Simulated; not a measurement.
# SrPdSn3, LDA with spin-orbit coupling: a self-consistent calculation at fixed positions

Program: an electronic-structure code (development build), plane waves with its own PAW datasets. The cell is strained, with displaced atoms. It was generated, and needn't be a real material.

## Input

Lengths are in Å, energies in eV and positions fractional. Keys for the starting density, mixing and convergence are left out.

```yaml
crystal:
  lattice:
    - [-0.031374, 4.699801, -0.059382]
    - [4.865718, -0.031374, -0.005372]
    - [2.423469, 2.403823, -5.706501]
  atoms:
    - { symbol: Sr, position: [0.993164, 0.018097, 0.005895] }
    - { symbol: Pd, position: [0.589419, 0.640823, 0.687799], spin: 1, spin_axis: [0.36446, 0.3615, -0.85819] }
    - { symbol: Sn, position: [0.672062, 0.186783, 0.521449] }
    - { symbol: Sn, position: [0.239721, 0.75463, 0.511499] }
    - { symbol: Sn, position: [0.398175, 0.408979, 0.150839] }
kpoints:
  mp_grid: { grid: [4, 4, 3], shift: [0.5, 0.5, 0.5] }
magnetization:
  noncollinear: true
  spin_orbit: true
scf:
  occupations: { method: gaussian, width: 0.0192 }
hamiltonian:
  pseudopotentials: { kind: paw_fr }
  xc: lda
basis:
  ecutwfc: 420
```

## Result

- Free energy: -27938.3048 eV per cell, -5587.6610 eV per atom (its zero depends on the PAW datasets)
- Energy extrapolated to zero smearing: -27938.3046 eV per cell
- Valence electrons: 70
- k-points at the start of the run: 48
- Spin: spinor wavefunctions, with every site's spin moment under 0.01 μB

Electrons near each atom are the smooth valence density's integral over a sphere (radii in Å: Sr 1.40, Pd 1.40, Sn 1.40). The spheres may overlap, only waves up to 11 Å⁻¹ are summed, and the values aren't ionic charges.

| Atom | Electrons |
|---|---|
| Sr 1 | 8.02 |
| Pd 2 | 17.66 |
| Sn 3 | 12.40 |
| Sn 4 | 12.47 |
| Sn 5 | 12.32 |

Long-wave Fourier components of the smooth valence density, as its integral over the cell times exp(-iG·r), in electrons:

| h k l | d, Å | Re | Im |
|---|---|---|---|
| 0 0 1 | 5.673 | -14.9 | 7.22 |
| 0 1 1 | 4.476 | -14.2 | -10.4 |
| 0 1 0 | 4.468 | -7.31 | 5.67 |
| 1 0 1 | 4.380 | -2.30 | -10.5 |
| 1 0 0 | 4.303 | -18.5 | 0.51 |
| 1 -1 0 | 3.402 | 8.28 | 3.82 |
| 1 1 1 | 3.358 | 9.27 | 2.20 |
| 0 1 2 | 2.990 | 16.5 | 5.78 |
| 1 0 2 | 2.983 | 11.0 | 10.0 |
| 0 1 -1 | 2.982 | 11.5 | -6.22 |
| 1 -1 1 | 2.939 | 18.0 | 2.84 |
| 1 1 2 | 2.914 | 15.9 | 5.07 |
| 1 0 -1 | 2.911 | 17.3 | 0.41 |
| 1 -1 -1 | 2.897 | 23.2 | -0.64 |

This state isn't known to be the ground state.
